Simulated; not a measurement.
# In2Se4Tl2, PBE with spin-orbit coupling: a self-consistent calculation at fixed positions

Program: an electronic-structure code (development build), plane waves with its own PAW datasets. The cell is strained, with displaced atoms. It was generated, and needn't be a real material.

## Input

Lengths are in Å, energies in eV and positions fractional. Keys for the starting density, mixing and convergence are left out.

```yaml
crystal:
  lattice:
    - [-4.100518, 4.041246, 3.404052]
    - [3.920141, -3.966306, 3.102738]
    - [4.130034, 3.995821, -3.315611]
  atoms:
    - { symbol: In, position: [0.719783, 0.197205, 0.498698] }
    - { symbol: In, position: [0.270889, 0.79102, 0.554231] }
    - { symbol: Se, position: [0.630329, 0.098354, 0.8138] }
    - { symbol: Se, position: [0.18702, 0.290912, 0.497591] }
    - { symbol: Se, position: [0.299604, 0.810971, 0.118806] }
    - { symbol: Se, position: [0.797876, 0.647363, 0.48295] }
    - { symbol: Tl, position: [0.20239, 0.181397, 0.984217] }
    - { symbol: Tl, position: [0.739347, 0.785024, 0.008686] }
kpoints:
  mp_grid: { grid: [4, 4, 3], shift: [0.0, 0.5, 0.0] }
magnetization:
  noncollinear: true
  spin_orbit: true
scf:
  occupations: { method: fermi_dirac, width: 0.0503 }
hamiltonian:
  pseudopotentials: { kind: paw_fr }
  xc: pbe
basis:
  ecutwfc: 420
```

## Result

- Free energy: -56036.0154 eV per cell, -7004.5019 eV per atom (its zero depends on the PAW datasets)
- Energy extrapolated to zero smearing: -56036.0154 eV per cell
- Valence electrons: 116
- k-points at the start of the run: 24
- Spin: spinor wavefunctions, with every site's spin moment under 0.01 μB

Electrons near each atom are the smooth valence density's integral over a sphere (radii in Å: In 1.40, Se 1.40, Tl 1.40). The spheres may overlap, only waves up to 11 Å⁻¹ are summed, and the values aren't ionic charges.

| Atom | Electrons |
|---|---|
| In 1 | 11.51 |
| In 2 | 11.98 |
| Se 3 | 15.69 |
| Se 4 | 14.88 |
| Se 5 | 14.96 |
| Se 6 | 14.94 |
| Tl 7 | 11.22 |
| Tl 8 | 11.23 |

Long-wave Fourier components of the smooth valence density, as the integral over the cell of the density times exp(-iG·r), in electrons:

| h k l | d, Å | Re | Im |
|---|---|---|---|
| 0 0 1 | 5.707 | -12.2 | 5.63 |
| 1 -1 0 | 5.660 | -9.12 | 0.70 |
| 1 0 -1 | 5.194 | 1.31 | 0.29 |
| 1 0 0 | 5.110 | -5.23 | -2.33 |
| 0 1 -1 | 4.997 | 5.39 | 0.83 |
| 0 1 0 | 4.925 | 16.8 | 3.36 |
| 1 -1 -1 | 4.021 | 6.68 | 10.3 |
| 1 -1 1 | 4.018 | 0.05 | -2.35 |
| 1 1 -1 | 3.249 | 15.4 | 3.35 |
| 2 -1 -1 | 3.219 | -33.2 | 3.91 |
| 1 0 -2 | 3.207 | 33.8 | -4.28 |
| 2 -1 0 | 3.198 | 28.6 | -1.11 |
| 0 1 -2 | 3.158 | -27.5 | 2.24 |
| 1 0 1 | 3.148 | -19.3 | -10.3 |

This state isn't known to be the ground state.
